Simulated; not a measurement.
# FeO2H, LDA: a self-consistent calculation at fixed positions

Program: an electronic-structure code (development build), plane waves with its own PAW datasets. The cell is a known structure type with other elements put in, at an estimated volume. It was generated, and needn't be a real material.

## Input

Lengths are in Å, energies in eV and positions fractional. Keys for the starting density, mixing and convergence are left out.

```yaml
crystal:
  lattice:
    - [2.96518582, 0.0, 0.0]
    - [-1.48259341, 2.56793026, 0.0]
    - [0.0, -1.71195017, 4.46350375]
  atoms:
    - { symbol: Fe, position: [0.0, 0.0, 0.0] }
    - { symbol: O, position: [0.6, 0.2, 0.8] }
    - { symbol: O, position: [0.4091, 0.8182, 0.2273] }
    - { symbol: H, position: [0.4868, 0.9736, 0.4604] }
kpoints:
  mp_grid: { grid: [7, 7, 4], shift: [0.0, 0.0, 0.0] }
magnetization:
  spin_polarized: false
scf:
  occupations: { method: methfessel_paxton, width: 0.2027 }
  lower_state_search: "off"
hamiltonian:
  pseudopotentials: { kind: paw }
  xc: lda
basis:
  ecutwfc: 420
```

## Result

- Free energy: -5545.5086 eV per cell, -1386.3772 eV per atom (its zero depends on the PAW datasets)
- Energy extrapolated to zero smearing: -5545.5059 eV per cell
- Valence electrons: 29
- k-points at the start of the run: 60
- Spin: not polarised

Electrons near each atom are the smooth valence density's integral over a sphere (radii in Å: Fe 1.40, O 0.95, H 0.66). The spheres may overlap, only waves up to 11 Å⁻¹ are summed, and the values aren't ionic charges.

| Atom | Electrons |
|---|---|
| Fe 1 | 16.60 |
| O 2 | 5.65 |
| O 3 | 5.80 |
| H 4 | 0.90 |

Long-wave Fourier components of the smooth valence density, as the integral over the cell of the density times exp(-iG·r), in electrons:

| h k l | d, Å | Re | Im |
|---|---|---|---|
| 0 0 1 | 4.463 | 15.1 | -0.37 |
| 1 0 0 | 2.522 | 3.37 | 0.15 |
| 0 1 -1 | 2.522 | 3.37 | -0.15 |
| 1 -1 0 | 2.522 | 3.37 | -0.15 |
| 1 0 -1 | 2.398 | 12.9 | 0.07 |
| 0 1 0 | 2.398 | 12.9 | -0.07 |
| 1 -1 1 | 2.398 | 12.9 | -0.07 |
| 0 0 2 | 2.232 | 3.48 | 1.21 |
| 1 0 1 | 2.038 | 4.39 | 0.66 |
| 0 1 -2 | 2.038 | 4.39 | -0.66 |
| 1 -1 -1 | 2.038 | 4.39 | -0.66 |
| 1 0 -2 | 1.853 | 12.7 | 0.89 |
| 1 -1 2 | 1.853 | 12.7 | -0.89 |
| 0 1 1 | 1.853 | 12.7 | -0.89 |

This state isn't known to be the ground state. Spin polarisation was switched off, and a magnetic state may lie much lower.
